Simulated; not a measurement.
# I4C2H4, r2SCAN: a self-consistent calculation at fixed positions

Program: an electronic-structure code (development build), plane waves with its own PAW datasets. The cell is strained, with displaced atoms. It was generated, and needn't be a real material.

## Input

Lengths are in Å, energies in eV and positions fractional. Keys for the starting density, mixing and convergence are left out.

```yaml
crystal:
  lattice:
    - [-0.014562, -6.444118, 2.3383]
    - [3.624175, 0.011797, 2.348115]
    - [-3.626848, 0.004039, 7.048478]
  atoms:
    - { symbol: I, position: [0.727057, 0.709064, 0.689985] }
    - { symbol: I, position: [0.727504, 0.199488, 0.197538] }
    - { symbol: I, position: [0.274373, 0.051442, 0.056727] }
    - { symbol: I, position: [0.271702, 0.548191, 0.55841] }
    - { symbol: C, position: [0.994617, 0.489555, 0.505666] }
    - { symbol: C, position: [0.004873, 0.001886, 0.996687] }
    - { symbol: H, position: [0.002606, 0.607266, 0.370541] }
    - { symbol: H, position: [0.007774, 0.099703, 0.883391] }
    - { symbol: H, position: [0.000948, 0.25747, 0.495733] }
    - { symbol: H, position: [0.998447, 0.772995, 0.984938] }
kpoints:
  mp_grid: { grid: [3, 4, 3], shift: [0.5, 0.0, 0.5] }
magnetization:
  spin_polarized: false
scf:
  occupations: { method: fermi_dirac }
  lower_state_search: "off"
hamiltonian:
  pseudopotentials: { kind: paw }
  xc: r2scan
basis:
  ecutwfc: 500
```

## Result

- Free energy: -30677.6962 eV per cell, -3067.7696 eV per atom (its zero depends on the PAW datasets)
- Energy extrapolated to zero smearing: -30677.6962 eV per cell
- Valence electrons: 80
- k-points at the start of the run: 19
- Spin: not polarised

Electrons near each atom are the smooth valence density's integral over a sphere (radii in Å: I 1.40, C 1.06, H 0.66). The spheres may overlap, only waves up to 11 Å⁻¹ are summed, and the values aren't ionic charges.

| Atom | Electrons |
|---|---|
| I 1 | 15.14 |
| I 2 | 15.10 |
| I 3 | 15.15 |
| I 4 | 15.13 |
| C 5 | 4.26 |
| C 6 | 4.42 |
| H 7 | 0.83 |
| H 8 | 1.08 |
| H 9 | 0.99 |
| H 10 | 0.98 |

Long-wave Fourier components of the smooth valence density, as its integral over the cell times exp(-iG·r), in electrons:

| h k l | d, Å | Re | Im |
|---|---|---|---|
| 0 0 1 | 7.544 | -0.57 | 0.10 |
| 1 0 0 | 6.448 | 1.95 | -0.04 |
| 1 0 1 | 5.811 | 0.35 | -0.62 |
| 1 0 -1 | 4.318 | -0.44 | -1.02 |
| 0 1 0 | 4.242 | 0.76 | -0.24 |
| 1 1 0 | 3.835 | -0.58 | 0.42 |
| 0 1 1 | 3.775 | 6.54 | -27.4 |
| 0 0 2 | 3.772 | 6.80 | -29.7 |
| 1 0 2 | 3.771 | 6.76 | -29.5 |
| 1 1 1 | 3.764 | 6.46 | -31.4 |
| 0 1 -1 | 3.625 | 52.0 | -0.21 |
| 2 0 1 | 3.338 | 0.72 | 0.36 |
| 1 -1 0 | 3.310 | 0.29 | 0.71 |
| 2 0 0 | 3.224 | -33.8 | 0.04 |

This state isn't known to be the ground state.
